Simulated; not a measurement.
# I3RbGe, a composed functional: a self-consistent calculation at fixed positions

Program: an electronic-structure code (development build), plane waves with its own PAW datasets. The cell is a known structure type with other elements put in, then strained and with its atoms displaced. It was generated, and needn't be a real material.

## Input

Lengths are in Å, energies in eV and positions fractional. Keys for the starting density, mixing and convergence are left out.

```yaml
crystal:
  lattice:
    - [4.08051, 2.431445, 3.384234]
    - [-4.148168, 2.318534, 3.541216]
    - [-0.131613, -4.961616, 3.607105]
  atoms:
    - { symbol: I, position: [0.483406, 0.985956, 0.519664] }
    - { symbol: I, position: [0.4796, 0.51169, 0.023165] }
    - { symbol: I, position: [0.998745, 0.502156, 0.461026] }
    - { symbol: Rb, position: [0.00045, 0.038943, 0.984778] }
    - { symbol: Ge, position: [0.549598, 0.472686, 0.536909] }
kpoints:
  mp_grid: { grid: [3, 3, 3], shift: [0.0, 0.0, 0.5] }
magnetization:
  spin_polarized: false
scf:
  occupations: { method: methfessel_paxton, width: 0.165 }
  lower_state_search: "off"
hamiltonian:
  pseudopotentials: { kind: paw }
  xc: { exchange: { rpw86: 0.88, rpbe: 0.12 }, correlation: pbe }
basis:
  ecutwfc: 420
```

## Result

- Free energy: -30308.7658 eV per cell, -6061.7532 eV per atom (its zero depends on the PAW datasets)
- Energy extrapolated to zero smearing: -30308.7658 eV per cell
- Valence electrons: 74
- k-points at the start of the run: 14
- Spin: not polarised

Electrons near each atom are the smooth valence density's integral over a sphere (radii in Å: I 1.40, Rb 1.40, Ge 1.40). The spheres may overlap, only waves up to 11 Å⁻¹ are summed, and the values aren't ionic charges.

| Atom | Electrons |
|---|---|
| I 1 | 15.06 |
| I 2 | 15.08 |
| I 3 | 15.10 |
| Rb 4 | 7.41 |
| Ge 5 | 12.52 |

Long-wave Fourier components of the smooth valence density, as the integral over the cell of the density times exp(-iG·r), in electrons:

| h k l | d, Å | Re | Im |
|---|---|---|---|
| 0 0 1 | 6.128 | -19.4 | -0.37 |
| 0 1 0 | 5.918 | -20.0 | -1.23 |
| 1 0 0 | 5.831 | -19.2 | 0.46 |
| 0 1 1 | 4.368 | 3.94 | 4.71 |
| 1 0 -1 | 4.250 | 4.45 | 0.97 |
| 1 0 1 | 4.199 | 2.85 | -8.47 |
| 1 1 0 | 4.197 | 3.98 | -4.64 |
| 0 1 -1 | 4.154 | 2.70 | -4.36 |
| 1 -1 0 | 4.111 | 2.38 | -1.73 |
| 1 1 1 | 3.507 | 29.1 | 5.46 |
| 1 -1 -1 | 3.485 | 27.9 | 6.22 |
| 1 1 -1 | 3.420 | 26.9 | 0.38 |
| 1 -1 1 | 3.348 | 29.4 | 10.5 |
| 0 0 2 | 3.064 | 41.8 | -4.18 |

This state isn't known to be the ground state.
